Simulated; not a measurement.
# Cu2F4, a composed functional: a self-consistent calculation at fixed positions

Program: an electronic-structure code (development build), plane waves with its own PAW datasets. The cell matches entry 1533167 of the Crystallography Open Database, at 1.049 times its volume per atom.

## Input

Lengths are in Å, energies in eV and positions fractional. Keys for the starting density, mixing and convergence are left out.

```yaml
crystal:
  lattice:
    - [3.362029, 0.0, 0.0]
    - [0.0, 4.642222, 0.0]
    - [0.547181, 0.0, 4.664391]
  atoms:
    - { symbol: Cu, position: [0.0, 0.0, 0.0] }
    - { symbol: Cu, position: [0.5, 0.5, 0.5] }
    - { symbol: F, position: [0.9607, 0.2968, 0.2951] }
    - { symbol: F, position: [0.5393, 0.7968, 0.2049] }
    - { symbol: F, position: [0.0393, 0.7032, 0.7049] }
    - { symbol: F, position: [0.4607, 0.2032, 0.7951] }
kpoints:
  mp_grid: { grid: [5, 4, 4], shift: [0.5, 0.0, 0.5] }
magnetization:
  spin_polarized: false
scf:
  occupations: { method: gaussian, width: 0.0172 }
  lower_state_search: "off"
hamiltonian:
  pseudopotentials: { kind: paw }
  xc: { exchange: r2scan, correlation: pbesol }
basis:
  ecutwfc: 500
```

## Result

- Free energy: -16515.5534 eV per cell, -2752.5922 eV per atom (its zero depends on the PAW datasets)
- Energy extrapolated to zero smearing: -16515.5531 eV per cell
- Valence electrons: 66
- k-points at the start of the run: 30
- Spin: not polarised

Electrons near each atom are the smooth valence density's integral over a sphere (radii in Å: Cu 1.40, F 0.96). The spheres may overlap, only waves up to 11 Å⁻¹ are summed, and the values aren't ionic charges.

| Atom | Electrons |
|---|---|
| Cu 1 | 18.59 |
| Cu 2 | 18.59 |
| F 3 | 6.72 |
| F 4 | 6.72 |
| F 5 | 6.72 |
| F 6 | 6.72 |

Long-wave Fourier components of the smooth valence density, as its integral over the cell times exp(-iG·r), in electrons:

| h k l | d, Å | Re | Im |
|---|---|---|---|
| 0 1 1 | 3.290 | 31.6 | 0.00 |
| 0 1 -1 | 3.290 | 31.6 | 0.00 |
| 1 0 1 | 2.878 | 27.5 | 0.00 |
| 1 1 0 | 2.711 | 21.7 | 0.00 |
| 1 -1 0 | 2.711 | 21.7 | 0.00 |
| 1 0 -1 | 2.577 | 16.8 | 0.00 |
| 1 1 1 | 2.446 | -18.3 | 0.00 |
| 1 -1 1 | 2.446 | 18.3 | 0.00 |
| 0 0 2 | 2.332 | 9.82 | 0.00 |
| 0 2 0 | 2.321 | 10.0 | 0.00 |
| 1 1 -1 | 2.253 | 14.9 | 0.00 |
| 1 -1 -1 | 2.253 | -14.9 | 0.00 |
| 0 1 2 | 2.084 | 8.65 | 0.00 |
| 0 1 -2 | 2.084 | -8.65 | 0.00 |

This state isn't known to be the ground state.
